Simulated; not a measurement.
# Ti2GaNiS4, PBE with on-site exact exchange: a self-consistent calculation at fixed positions

Program: an electronic-structure code (development build), plane waves with its own PAW datasets. The cell is a known structure type with other elements put in, at an estimated volume. It was generated, and needn't be a real material.

## Input

Lengths are in Å, energies in eV and positions fractional. Keys for the starting density, mixing and convergence are left out.

```yaml
crystal:
  lattice:
    - [0.0, 5.37825201, 0.0]
    - [5.37825201, 0.0, 0.0]
    - [2.68912601, 2.68912601, -5.30910072]
  atoms:
    - { symbol: Ti, position: [0.75, 0.25, 0.5], spin: -1.0 }
    - { symbol: Ti, position: [0.25, 0.75, 0.5], spin: -1.0 }
    - { symbol: Ga, position: [0.0, 0.0, 0.0], spin: 0.0 }
    - { symbol: Ni, position: [0.5, 0.5, 0.0], spin: 2.0 }
    - { symbol: S, position: [0.62745, 0.62745, 0.25288], spin: 0.0 }
    - { symbol: S, position: [0.37255, 0.88033, 0.74712], spin: 0.0 }
    - { symbol: S, position: [0.11967, 0.11967, 0.25288], spin: 0.0 }
    - { symbol: S, position: [0.88033, 0.37255, 0.74712], spin: 0.0 }
kpoints:
  mp_grid: { grid: [4, 4, 4], shift: [0.0, 0.0, 0.0] }
magnetization:
  spin_polarized: true
scf:
  occupations: { method: fermi_dirac }
hamiltonian:
  pseudopotentials: { kind: paw }
  xc: pbe
  hubbard:
    projectors: all-electron-ortho-atomic
    sites:
      - { species: Ni, l: d, exx: { coeff: 0.12 } }
      - { species: Ti, l: d, exx: { coeff: 0.15 } }
total_charge: -1
basis:
  ecutwfc: 420
```

## Result

- Free energy: -18215.7016 eV per cell, -2276.9627 eV per atom (its zero depends on the PAW datasets)
- Energy extrapolated to zero smearing: -18215.6522 eV per cell
- Valence electrons: 80
- k-points at the start of the run: 13
- Spin: collinear
- Total spin moment of the cell: about -3.6 μB

Electrons near each atom are the smooth valence density's integral over a sphere (radii in Å: Ti 1.40, Ga 1.40, Ni 1.38, S 1.32). The spheres may overlap, only waves up to 11 Å⁻¹ are summed, and the values aren't ionic charges. The spin moments are the program's own, from other spheres that don't overlap.

| Atom | Electrons | Spin moment, μB |
|---|---|---|
| Ti 1 | 11.35 | -1.19 |
| Ti 2 | 11.35 | -1.19 |
| Ga 3 | 12.39 | -0.07 |
| Ni 4 | 17.67 | 0.18 |
| S 5 | 5.67 | 0.00 |
| S 6 | 5.67 | 0.00 |
| S 7 | 5.67 | 0.00 |
| S 8 | 5.67 | 0.00 |

Long-wave Fourier components of the smooth valence density, as its integral over the cell times exp(-iG·r), in electrons:

| h k l | d, Å | Re | Im |
|---|---|---|---|
| 0 0 1 | 5.309 | 7.36 | 0.00 |
| 0 1 1 | 4.798 | -4.77 | 0.00 |
| 1 0 1 | 4.798 | -4.77 | 0.00 |
| 0 1 0 | 4.798 | -4.77 | 0.00 |
| 1 0 0 | 4.798 | -4.77 | 0.00 |
| 1 1 1 | 3.803 | 7.94 | 0.00 |
| 1 -1 0 | 3.803 | 7.94 | 0.00 |
| 1 1 0 | 3.092 | 38.0 | -11.3 |
| 1 1 2 | 3.092 | 38.0 | 11.3 |
| 1 -1 1 | 3.092 | 38.0 | -11.3 |
| 1 -1 -1 | 3.092 | 38.0 | 11.3 |
| 0 1 2 | 2.957 | -4.83 | 0.00 |
| 0 1 -1 | 2.957 | -4.83 | 0.00 |
| 1 0 2 | 2.957 | -4.83 | 0.00 |

This state isn't known to be the ground state.
